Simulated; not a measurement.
# VN, B3LYP: a self-consistent calculation at fixed positions

Program: an electronic-structure code (development build), plane waves with its own PAW datasets. The cell is a known structure type with other elements put in, at an estimated volume. It was generated, and needn't be a real material.

## Input

Lengths are in Å, energies in eV and positions fractional. Keys for the starting density, mixing and convergence are left out.

```yaml
crystal:
  lattice:
    - [0.0, 2.075398, 2.075398]
    - [2.075398, 0.0, 2.075398]
    - [2.075398, 2.075398, 0.0]
  atoms:
    - { symbol: V, position: [0.0, 0.0, 0.0], spin: 2.0 }
    - { symbol: "N", position: [0.5, 0.5, 0.5], spin: 0.0 }
kpoints:
  mp_grid: { grid: [7, 7, 7], shift: [0, 0, 0] }
magnetization:
  spin_polarized: true
scf:
  occupations: { method: fermi_dirac, width: 0.0192 }
hamiltonian:
  pseudopotentials: { kind: paw }
  xc: b3lyp
basis:
  ecutwfc: 420
```

## Result

- Free energy: -3304.7565 eV per cell, -1652.3782 eV per atom (its zero depends on the PAW datasets)
- Energy extrapolated to zero smearing: -3304.7564 eV per cell
- Valence electrons: 18
- k-points at the start of the run: 20
- Spin: collinear
- Total spin moment of the cell: about 1.5 μB

Electrons near each atom are the smooth valence density's integral over a sphere (radii in Å: V 1.40, N 1.02). The spheres may overlap, only waves up to 11 Å⁻¹ are summed, and the values aren't ionic charges. The spin moments are the program's own, from other spheres that don't overlap.

| Atom | Electrons | Spin moment, μB |
|---|---|---|
| V 1 | 12.92 | 1.21 |
| N 2 | 5.14 | 0.01 |

Long-wave Fourier components of the smooth valence density, as its integral over the cell times exp(-iG·r), in electrons:

| h k l | d, Å | Re | Im |
|---|---|---|---|
| 0 0 1 | 2.397 | 4.13 | 0.00 |
| 0 1 0 | 2.397 | 4.12 | 0.00 |
| 1 0 0 | 2.397 | 4.15 | 0.00 |
| 1 1 1 | 2.397 | 4.15 | 0.00 |
| 0 1 1 | 2.075 | 8.31 | 0.00 |
| 1 0 1 | 2.075 | 8.18 | 0.00 |
| 1 1 0 | 2.075 | 8.18 | 0.00 |
| 0 1 -1 | 1.468 | 4.48 | 0.00 |
| 1 0 -1 | 1.468 | 4.58 | 0.00 |
| 1 1 2 | 1.468 | 4.58 | 0.00 |
| 1 2 1 | 1.468 | 4.57 | 0.00 |
| 1 -1 0 | 1.468 | 4.57 | 0.00 |
| 2 1 1 | 1.468 | 4.62 | 0.00 |
| 0 1 2 | 1.252 | 2.08 | 0.00 |

This state isn't known to be the ground state. A hybrid can settle in a wrong state on a partly filled d or f shell, so these values are doubtful.
